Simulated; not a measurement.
# Sn4Ga2Nb10, PBE: a self-consistent calculation at fixed positions

Program: an electronic-structure code (development build), plane waves with its own PAW datasets. The cell is a slab in vacuum. It was generated, and needn't be a real material.

## Input

Lengths are in Å, energies in eV and positions fractional. Keys for the starting density, mixing and convergence are left out.

```yaml
crystal:
  lattice:
    - [11.116815, 0.0, 0.0]
    - [-1.963842, 7.944534, 0.0]
    - [0.0, 0.0, 15.467815]
  atoms:
    - { symbol: Sn, position: [0.521247, 0.820863, 0.013359], spin: 0.0 }
    - { symbol: Sn, position: [0.44446, 0.391803, 0.1971], spin: 0.0 }
    - { symbol: Sn, position: [0.75084, 0.108708, 0.160477], spin: 0.0 }
    - { symbol: Sn, position: [0.112042, 0.375021, 0.20203], spin: 0.0 }
    - { symbol: Ga, position: [0.057691, 0.975849, 0.048356], spin: 0.0 }
    - { symbol: Ga, position: [0.207895, 0.908082, 0.15762], spin: 0.0 }
    - { symbol: Nb, position: [0.558357, 0.470988, 0.027601], spin: 1.0 }
    - { symbol: Nb, position: [0.707181, 0.426315, 0.148738], spin: 1.0 }
    - { symbol: Nb, position: [0.953696, 0.278382, 0.052272], spin: 1.0 }
    - { symbol: Nb, position: [0.791048, 0.828765, 0.060813], spin: 1.0 }
    - { symbol: Nb, position: [0.304905, 0.648779, 0.13461], spin: 1.0 }
    - { symbol: Nb, position: [0.472613, 0.07819, 0.135612], spin: 1.0 }
    - { symbol: Nb, position: [0.577364, 0.737526, 0.214865], spin: 1.0 }
    - { symbol: Nb, position: [0.018003, 0.682533, 0.105187], spin: 1.0 }
    - { symbol: Nb, position: [0.023881, 0.041369, 0.21138], spin: 1.0 }
    - { symbol: Nb, position: [0.251671, 0.268637, 0.072572], spin: 1.0 }
kpoints:
  mp_grid: { grid: [2, 3, 1], shift: [0.0, 0.5, 0.0] }
magnetization:
  spin_polarized: true
scf:
  occupations: { method: fermi_dirac }
hamiltonian:
  pseudopotentials: { kind: paw }
  xc: pbe
basis:
  ecutwfc: 420
```

## Result

- Free energy: -77161.8578 eV per cell, -4822.6161 eV per atom (its zero depends on the PAW datasets)
- Energy extrapolated to zero smearing: -77161.4686 eV per cell
- Valence electrons: 212
- k-points at the start of the run: 4
- Spin: collinear

Electrons near each atom are the smooth valence density's integral over a sphere (radii in Å: Sn 1.40, Ga 1.40, Nb 1.40). The spheres may overlap, only waves up to 11 Å⁻¹ are summed, and the values aren't ionic charges. The spin moments are the program's own, from other spheres that don't overlap.

| Atom | Electrons | Spin moment, μB |
|---|---|---|
| Sn 1 | 12.20 | 0.01 |
| Sn 2 | 12.39 | 0.00 |
| Sn 3 | 12.33 | 0.00 |
| Sn 4 | 12.40 | 0.00 |
| Ga 5 | 12.26 | -0.01 |
| Ga 6 | 12.25 | -0.01 |
| Nb 7 | 11.14 | -0.06 |
| Nb 8 | 11.17 | -0.01 |
| Nb 9 | 11.01 | 0.75 |
| Nb 10 | 10.96 | -0.75 |
| Nb 11 | 11.04 | -0.30 |
| Nb 12 | 10.97 | -0.54 |
| Nb 13 | 10.97 | 0.79 |
| Nb 14 | 11.12 | 0.51 |
| Nb 15 | 11.17 | -0.64 |
| Nb 16 | 11.05 | 0.45 |

Long-wave Fourier components of the smooth valence density, as its integral over the cell times exp(-iG·r), in electrons:

| h k l | d, Å | Re | Im |
|---|---|---|---|
| 0 0 1 | 15.468 | 136 | -131 |
| 1 0 0 | 10.792 | -3.18 | -6.61 |
| 1 0 1 | 8.851 | -10.2 | -0.68 |
| 1 0 -1 | 8.851 | 8.41 | -0.93 |
| 0 1 0 | 7.944 | 7.80 | -1.99 |
| 0 0 2 | 7.734 | 3.05 | -131 |
| 1 -1 0 | 7.287 | 26.8 | 13.1 |
| 0 1 1 | 7.067 | -0.14 | 0.56 |
| 0 1 -1 | 7.067 | 15.2 | 6.30 |
| 1 -1 1 | 6.592 | 23.3 | -7.80 |
| 1 -1 -1 | 6.592 | 9.63 | 16.5 |
| 1 0 2 | 6.286 | -5.75 | 4.88 |
| 1 0 -2 | 6.286 | 10.7 | 13.7 |
| 1 1 0 | 5.771 | 18.2 | -10.9 |

This state isn't known to be the ground state.
